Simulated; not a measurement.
# Mn2O4, a composed functional: a self-consistent calculation at fixed positions

Program: an electronic-structure code (development build), plane waves with its own PAW datasets. The cell is strained, with displaced atoms. It was generated, and needn't be a real material.

## Input

Lengths are in Å, energies in eV and positions fractional. Keys for the starting density, mixing and convergence are left out.

```yaml
crystal:
  lattice:
    - [4.478335, 0.010644, 0.071581]
    - [0.010644, 4.327153, 0.08023]
    - [0.046749, 0.052398, 2.961423]
  atoms:
    - { symbol: Mn, position: [0.000656, 0.002117, 0.986155] }
    - { symbol: Mn, position: [0.491641, 0.520452, 0.531095] }
    - { symbol: O, position: [0.291068, 0.301655, 0.03254] }
    - { symbol: O, position: [0.195092, 0.789946, 0.490519] }
    - { symbol: O, position: [0.705425, 0.697936, 0.001744] }
    - { symbol: O, position: [0.812333, 0.197619, 0.49816] }
kpoints:
  mp_grid: { grid: [4, 4, 6], shift: [0.5, 0.5, 0.5] }
magnetization:
  spin_polarized: false
scf:
  occupations: { method: fermi_dirac }
  lower_state_search: "off"
hamiltonian:
  pseudopotentials: { kind: paw }
  xc: { exchange: r2scan, correlation: pbesol }
basis:
  ecutwfc: 500
```

## Result

- Free energy: -10093.5989 eV per cell, -1682.2665 eV per atom (its zero depends on the PAW datasets)
- Energy extrapolated to zero smearing: -10093.4745 eV per cell
- Valence electrons: 54
- k-points at the start of the run: 48
- Spin: not polarised

Electrons near each atom are the smooth valence density's integral over a sphere (radii in Å: Mn 1.40, O 0.95). The spheres may overlap, only waves up to 11 Å⁻¹ are summed, and the values aren't ionic charges.

| Atom | Electrons |
|---|---|
| Mn 1 | 15.82 |
| Mn 2 | 15.67 |
| O 3 | 5.70 |
| O 4 | 5.75 |
| O 5 | 5.72 |
| O 6 | 5.69 |

Long-wave Fourier components of the smooth valence density, as its integral over the cell times exp(-iG·r), in electrons:

| h k l | d, Å | Re | Im |
|---|---|---|---|
| 1 0 0 | 4.477 | 1.01 | -0.80 |
| 0 1 0 | 4.325 | -0.26 | 1.48 |
| 1 1 0 | 3.117 | 22.3 | -0.93 |
| 1 -1 0 | 3.104 | 22.5 | 2.55 |
| 0 0 1 | 2.959 | 0.07 | 1.60 |
| 1 0 1 | 2.505 | 12.2 | -0.29 |
| 0 1 1 | 2.484 | 12.3 | -2.03 |
| 1 0 -1 | 2.433 | 13.5 | 1.37 |
| 0 1 -1 | 2.402 | 13.5 | -0.49 |
| 2 0 0 | 2.238 | 5.48 | 0.92 |
| 1 1 1 | 2.199 | -11.6 | 2.89 |
| 0 2 0 | 2.163 | 4.99 | -2.73 |
| 1 -1 -1 | 2.146 | 12.3 | -3.34 |
| 1 -1 1 | 2.138 | 11.5 | 0.09 |

This state isn't known to be the ground state.
